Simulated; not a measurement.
# Er2Al2F8, a composed functional: a self-consistent calculation at fixed positions

Program: an electronic-structure code (development build), plane waves with its own PAW datasets. The cell is a known structure type with other elements put in, at an estimated volume. It was generated, and needn't be a real material.

## Input

Lengths are in Å, energies in eV and positions fractional. Keys for the starting density, mixing and convergence are left out.

```yaml
crystal:
  lattice:
    - [4.8369, 0.0, 0.0]
    - [0.0, 4.8369, 0.0]
    - [0.0, 0.0, 5.905499]
  atoms:
    - { symbol: Er, position: [0.0, 0.5, 0.5] }
    - { symbol: Er, position: [0.5, 0.0, 0.5] }
    - { symbol: Al, position: [0.0, 0.0, 0.0] }
    - { symbol: Al, position: [0.5, 0.5, 0.0] }
    - { symbol: F, position: [0.0, 0.0, 0.283] }
    - { symbol: F, position: [0.5, 0.5, 0.717] }
    - { symbol: F, position: [0.0, 0.0, 0.717] }
    - { symbol: F, position: [0.5, 0.5, 0.283] }
    - { symbol: F, position: [0.2984, 0.7984, 0.0] }
    - { symbol: F, position: [0.2016, 0.2984, 0.0] }
    - { symbol: F, position: [0.7016, 0.2016, 0.0] }
    - { symbol: F, position: [0.7984, 0.7016, 0.0] }
kpoints:
  mp_grid: { grid: [4, 4, 3], shift: [0.5, 0.5, 0.5] }
magnetization:
  spin_polarized: false
scf:
  occupations: { method: fermi_dirac }
  lower_state_search: "off"
hamiltonian:
  pseudopotentials: { kind: paw }
  xc: { exchange: { pbe: 0.13, b88: 0.87 }, correlation: lda }
basis:
  ecutwfc: 420
```

## Result

- Free energy: -32056.2669 eV per cell, -2671.3556 eV per atom (its zero depends on the PAW datasets)
- Energy extrapolated to zero smearing: -32055.7437 eV per cell
- Valence electrons: 106
- k-points at the start of the run: 6
- Spin: not polarised

Electrons near each atom are the smooth valence density's integral over a sphere (radii in Å: Er 1.40, Al 1.40, F 0.96). The spheres may overlap, only waves up to 11 Å⁻¹ are summed, and the values aren't ionic charges.

| Atom | Electrons |
|---|---|
| Er 1 | 20.18 |
| Er 2 | 20.18 |
| Al 3 | 6.54 |
| Al 4 | 6.54 |
| F 5 | 6.85 |
| F 6 | 6.85 |
| F 7 | 6.85 |
| F 8 | 6.85 |
| F 9 | 6.92 |
| F 10 | 6.92 |
| F 11 | 6.92 |
| F 12 | 6.92 |

Long-wave Fourier components of the smooth valence density, as its integral over the cell times exp(-iG·r), in electrons:

| h k l | d, Å | Re | Im |
|---|---|---|---|
| 0 0 1 | 5.905 | -14.3 | 0.00 |
| 1 1 0 | 3.420 | -9.02 | 0.00 |
| 1 -1 0 | 3.420 | -9.02 | 0.00 |
| 1 1 1 | 2.960 | 23.7 | 0.00 |
| 1 1 -1 | 2.960 | 23.7 | 0.00 |
| 1 -1 1 | 2.960 | 23.7 | 0.00 |
| 1 -1 -1 | 2.960 | 23.7 | 0.00 |
| 0 0 2 | 2.953 | 32.3 | 0.00 |
| 0 2 0 | 2.418 | 28.6 | 0.00 |
| 2 0 0 | 2.418 | 28.6 | 0.00 |
| 0 2 1 | 2.238 | -41.8 | 0.00 |
| 0 2 -1 | 2.238 | -41.8 | 0.00 |
| 2 0 1 | 2.238 | -41.8 | 0.00 |
| 2 0 -1 | 2.238 | -41.8 | 0.00 |

This state isn't known to be the ground state.
